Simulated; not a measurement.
# Cs2Br6Cd2, a composed functional: a self-consistent calculation at fixed positions

Program: an electronic-structure code (development build), plane waves with its own PAW datasets. The cell is disordered. It was generated, and needn't be a real material.

## Input

Lengths are in Å, energies in eV and positions fractional. Keys for the starting density, mixing and convergence are left out.

```yaml
crystal:
  lattice:
    - [6.989112, -1.024223, -0.976094]
    - [1.516083, 7.907027, -2.468524]
    - [1.446375, 0.318991, 6.11195]
  atoms:
    - { symbol: Cs, position: [0.813029, 0.507741, 0.196272] }
    - { symbol: Cs, position: [0.509576, 0.057077, 0.109538] }
    - { symbol: Br, position: [0.221526, 0.680713, 0.970754] }
    - { symbol: Br, position: [0.980171, 0.330754, 0.632995] }
    - { symbol: Br, position: [0.252463, 0.071252, 0.638017] }
    - { symbol: Br, position: [0.021834, 0.990683, 0.984857] }
    - { symbol: Br, position: [0.594695, 0.65131, 0.755384] }
    - { symbol: Br, position: [0.576947, 0.272866, 0.659315] }
    - { symbol: Cd, position: [0.901182, 0.941763, 0.455252] }
    - { symbol: Cd, position: [0.325163, 0.717177, 0.431244] }
kpoints:
  mp_grid: { grid: [3, 3, 3], shift: [0.0, 0.0, 0.5] }
magnetization:
  spin_polarized: false
scf:
  occupations: { method: fermi_dirac }
  lower_state_search: "off"
hamiltonian:
  pseudopotentials: { kind: paw }
  xc: { exchange: { slater: 0.79, b88: 0.21 }, correlation: lyp }
basis:
  ecutwfc: 420
```

## Result

- Free energy: -43294.0260 eV per cell, -4329.4026 eV per atom (its zero depends on the PAW datasets)
- Energy extrapolated to zero smearing: -43293.8966 eV per cell
- Valence electrons: 100
- k-points at the start of the run: 14
- Spin: not polarised

Electrons near each atom are the smooth valence density's integral over a sphere (radii in Å: Cs 1.40, Br 1.40, Cd 1.40). The spheres may overlap, only waves up to 11 Å⁻¹ are summed, and the values aren't ionic charges.

| Atom | Electrons |
|---|---|
| Cs 1 | 6.65 |
| Cs 2 | 6.65 |
| Br 3 | 5.94 |
| Br 4 | 5.94 |
| Br 5 | 5.95 |
| Br 6 | 5.96 |
| Br 7 | 5.96 |
| Br 8 | 5.91 |
| Cd 9 | 18.51 |
| Cd 10 | 18.50 |

Long-wave Fourier components of the smooth valence density, as its integral over the cell times exp(-iG·r), in electrons:

| h k l | d, Å | Re | Im |
|---|---|---|---|
| 0 1 0 | 8.216 | 14.8 | 19.5 |
| 1 0 0 | 7.069 | 4.92 | -4.43 |
| 0 0 1 | 6.134 | -25.1 | -2.08 |
| 1 1 0 | 5.647 | 26.8 | -1.37 |
| 0 1 -1 | 5.481 | -20.0 | -7.18 |
| 1 -1 0 | 5.110 | -2.12 | 4.55 |
| 1 0 1 | 4.890 | -3.99 | -0.59 |
| 0 1 1 | 4.495 | 3.53 | -13.1 |
| 1 0 -1 | 4.412 | -5.50 | 4.87 |
| 1 -1 1 | 4.386 | -4.11 | -5.22 |
| 1 1 -1 | 4.279 | -23.8 | 0.06 |
| 0 2 0 | 4.108 | 2.04 | -4.77 |
| 1 1 1 | 4.040 | -11.5 | -7.13 |
| 0 2 -1 | 3.790 | 7.91 | -2.45 |

This state isn't known to be the ground state.
